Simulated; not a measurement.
# Hf8O15, r2SCAN: a self-consistent calculation at fixed positions

Program: an electronic-structure code (development build), plane waves with its own PAW datasets. The cell is a crystal's, with a point defect. It was generated, and needn't be a real material.

## Input

Lengths are in Å, energies in eV and positions fractional. Keys for the starting density, mixing and convergence are left out.

```yaml
crystal:
  lattice:
    - [0.0, 5.09283496, 5.09283496]
    - [5.09283496, 0.0, 5.09283496]
    - [5.09283496, 5.09283496, 0.0]
  atoms:
    - { symbol: Hf, position: [0.006469087, 0.006469087, 0.006469087], spin: 0.25 }
    - { symbol: Hf, position: [0.006469087, 0.006469087, 0.48059274], spin: 0.25 }
    - { symbol: Hf, position: [0.006469087, 0.48059274, 0.006469087], spin: 0.25 }
    - { symbol: Hf, position: [0.0, 0.5, 0.5] }
    - { symbol: Hf, position: [0.48059274, 0.006469087, 0.006469087], spin: 0.25 }
    - { symbol: Hf, position: [0.5, 0.0, 0.5] }
    - { symbol: Hf, position: [0.5, 0.5, 0.0] }
    - { symbol: Hf, position: [0.5, 0.5, 0.5] }
    - { symbol: O, position: [0.125, 0.125, 0.125] }
    - { symbol: O, position: [0.125, 0.125, 0.625] }
    - { symbol: O, position: [0.125, 0.625, 0.125] }
    - { symbol: O, position: [0.125, 0.625, 0.625] }
    - { symbol: O, position: [0.625, 0.125, 0.125] }
    - { symbol: O, position: [0.625, 0.125, 0.625] }
    - { symbol: O, position: [0.625, 0.625, 0.125] }
    - { symbol: O, position: [0.625, 0.625, 0.625] }
    - { symbol: O, position: [0.375, 0.375, 0.375] }
    - { symbol: O, position: [0.375, 0.375, 0.875] }
    - { symbol: O, position: [0.375, 0.875, 0.375] }
    - { symbol: O, position: [0.375, 0.875, 0.875] }
    - { symbol: O, position: [0.875, 0.375, 0.375] }
    - { symbol: O, position: [0.875, 0.375, 0.875] }
    - { symbol: O, position: [0.875, 0.875, 0.375] }
kpoints:
  mp_grid: { grid: [3, 3, 3], shift: [0.0, 0.0, 0.0] }
magnetization:
  spin_polarized: true
scf:
  occupations: { method: fermi_dirac, width: 0.021 }
hamiltonian:
  pseudopotentials: { kind: paw }
  xc: r2scan
basis:
  ecutwfc: 500
total_charge: 1
```

## Result

- Free energy: -134454.6839 eV per cell, -5845.8558 eV per atom (its zero depends on the PAW datasets)
- Energy extrapolated to zero smearing: -134454.6839 eV per cell
- Valence electrons: 297
- k-points at the start of the run: 4
- Spin: collinear

Electrons near each atom are the smooth valence density's integral over a sphere (radii in Å: Hf 1.40, O 0.95). The spheres may overlap, only waves up to 11 Å⁻¹ are summed, and the values aren't ionic charges. The spin moments are the program's own, from other spheres that don't overlap.

| Atom | Electrons | Spin moment, μB |
|---|---|---|
| Hf 1 | 24.02 | 0.03 |
| Hf 2 | 24.02 | 0.03 |
| Hf 3 | 24.02 | 0.03 |
| Hf 4 | 24.00 | 0.00 |
| Hf 5 | 24.02 | 0.03 |
| Hf 6 | 24.00 | 0.00 |
| Hf 7 | 24.00 | 0.00 |
| Hf 8 | 24.00 | 0.00 |
| O 9 | 5.94 | 0.03 |
| O 10 | 5.80 | 0.03 |
| O 11 | 5.80 | 0.03 |
| O 12 | 5.80 | 0.03 |
| O 13 | 5.80 | 0.03 |
| O 14 | 5.80 | 0.03 |
| O 15 | 5.80 | 0.03 |
| O 16 | 5.83 | 0.00 |
| O 17 | 5.83 | 0.01 |
| O 18 | 5.85 | 0.00 |
| O 19 | 5.85 | 0.00 |
| O 20 | 5.85 | 0.00 |
| O 21 | 5.85 | 0.00 |
| O 22 | 5.85 | 0.00 |
| O 23 | 5.85 | 0.00 |

Long-wave Fourier components of the smooth valence density, as its integral over the cell times exp(-iG·r), in electrons:

| h k l | d, Å | Re | Im |
|---|---|---|---|
| 0 0 1 | 5.881 | -3.92 | -9.46 |
| 0 1 0 | 5.881 | -3.92 | -9.46 |
| 1 0 0 | 5.881 | -3.92 | -9.46 |
| 1 1 1 | 5.881 | 3.92 | -9.46 |
| 0 1 1 | 5.093 | 0.00 | -12.5 |
| 1 0 1 | 5.093 | 0.00 | -12.5 |
| 1 1 0 | 5.093 | 0.00 | -12.5 |
| 0 1 -1 | 3.601 | -4.51 | 0.00 |
| 1 0 -1 | 3.601 | -4.51 | 0.00 |
| 1 1 2 | 3.601 | 4.51 | 0.00 |
| 1 -1 0 | 3.601 | -4.51 | 0.00 |
| 1 2 1 | 3.601 | 4.51 | 0.00 |
| 2 1 1 | 3.601 | 4.51 | 0.00 |
| 0 1 2 | 3.071 | 2.67 | -4.69 |

This state isn't known to be the ground state.
